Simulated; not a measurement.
# Ge4S6, PBEsol with spin-orbit coupling: a self-consistent calculation at fixed positions

Program: an electronic-structure code (development build), plane waves with its own PAW datasets. The cell is a known structure type with other elements put in, then strained and with its atoms displaced. It was generated, and needn't be a real material.

## Input

Lengths are in Å, energies in eV and positions fractional. Keys for the starting density, mixing and convergence are left out.

```yaml
crystal:
  lattice:
    - [6.009231, -0.1613, -0.116232]
    - [-3.144305, 5.245307, 0.105283]
    - [-3.154933, 1.850819, 5.533657]
  atoms:
    - { symbol: Ge, position: [0.349869, 0.632572, 0.071807] }
    - { symbol: Ge, position: [0.162849, 0.854452, 0.449686] }
    - { symbol: Ge, position: [0.641788, 0.336902, 0.925549] }
    - { symbol: Ge, position: [0.817696, 0.118735, 0.571847] }
    - { symbol: S, position: [0.564232, 0.769471, 0.752468] }
    - { symbol: S, position: [0.26589, 0.082322, 0.744458] }
    - { symbol: S, position: [0.945839, 0.436546, 0.742016] }
    - { symbol: S, position: [0.433604, 0.246023, 0.243784] }
    - { symbol: S, position: [0.742033, 0.935347, 0.252446] }
    - { symbol: S, position: [0.069313, 0.559036, 0.26149] }
kpoints:
  mp_grid: { grid: [4, 4, 4], shift: [0.0, 0.0, 0.0] }
magnetization:
  noncollinear: true
  spin_orbit: true
scf:
  occupations: { method: fermi_dirac }
hamiltonian:
  pseudopotentials: { kind: paw_fr }
  xc: pbesol
basis:
  ecutwfc: 420
```

## Result

- Free energy: -22323.4256 eV per cell, -2232.3426 eV per atom (its zero depends on the PAW datasets)
- Energy extrapolated to zero smearing: -22323.3629 eV per cell
- Valence electrons: 92
- k-points at the start of the run: 36
- Spin: spinor wavefunctions, with every site's spin moment under 0.01 μB

Electrons near each atom are the smooth valence density's integral over a sphere (radii in Å: Ge 1.40, S 1.32). The spheres may overlap, only waves up to 11 Å⁻¹ are summed, and the values aren't ionic charges.

| Atom | Electrons |
|---|---|
| Ge 1 | 13.22 |
| Ge 2 | 13.28 |
| Ge 3 | 13.26 |
| Ge 4 | 13.45 |
| S 5 | 5.69 |
| S 6 | 5.56 |
| S 7 | 5.48 |
| S 8 | 5.53 |
| S 9 | 5.47 |
| S 10 | 5.40 |

Long-wave Fourier components of the smooth valence density, as its integral over the cell times exp(-iG·r), in electrons:

| h k l | d, Å | Re | Im |
|---|---|---|---|
| 0 0 1 | 5.456 | -1.24 | 1.68 |
| 1 -1 -1 | 5.115 | 0.56 | 2.08 |
| 0 1 0 | 4.897 | 2.17 | -0.60 |
| 1 0 0 | 4.811 | -3.90 | -0.15 |
| 0 1 1 | 4.397 | -13.1 | -0.37 |
| 1 -1 0 | 4.372 | -16.2 | 1.33 |
| 1 0 -1 | 4.356 | -9.05 | -0.17 |
| 1 -1 -2 | 3.309 | -34.3 | -0.73 |
| 0 1 -1 | 3.180 | -33.9 | -4.47 |
| 1 0 1 | 3.148 | -31.8 | -0.53 |
| 1 -2 -1 | 3.055 | 31.2 | -4.32 |
| 2 -1 -1 | 3.000 | 30.6 | 0.97 |
| 1 1 0 | 2.917 | 28.4 | 5.34 |
| 0 1 2 | 2.785 | 3.72 | 0.71 |

This state isn't known to be the ground state.
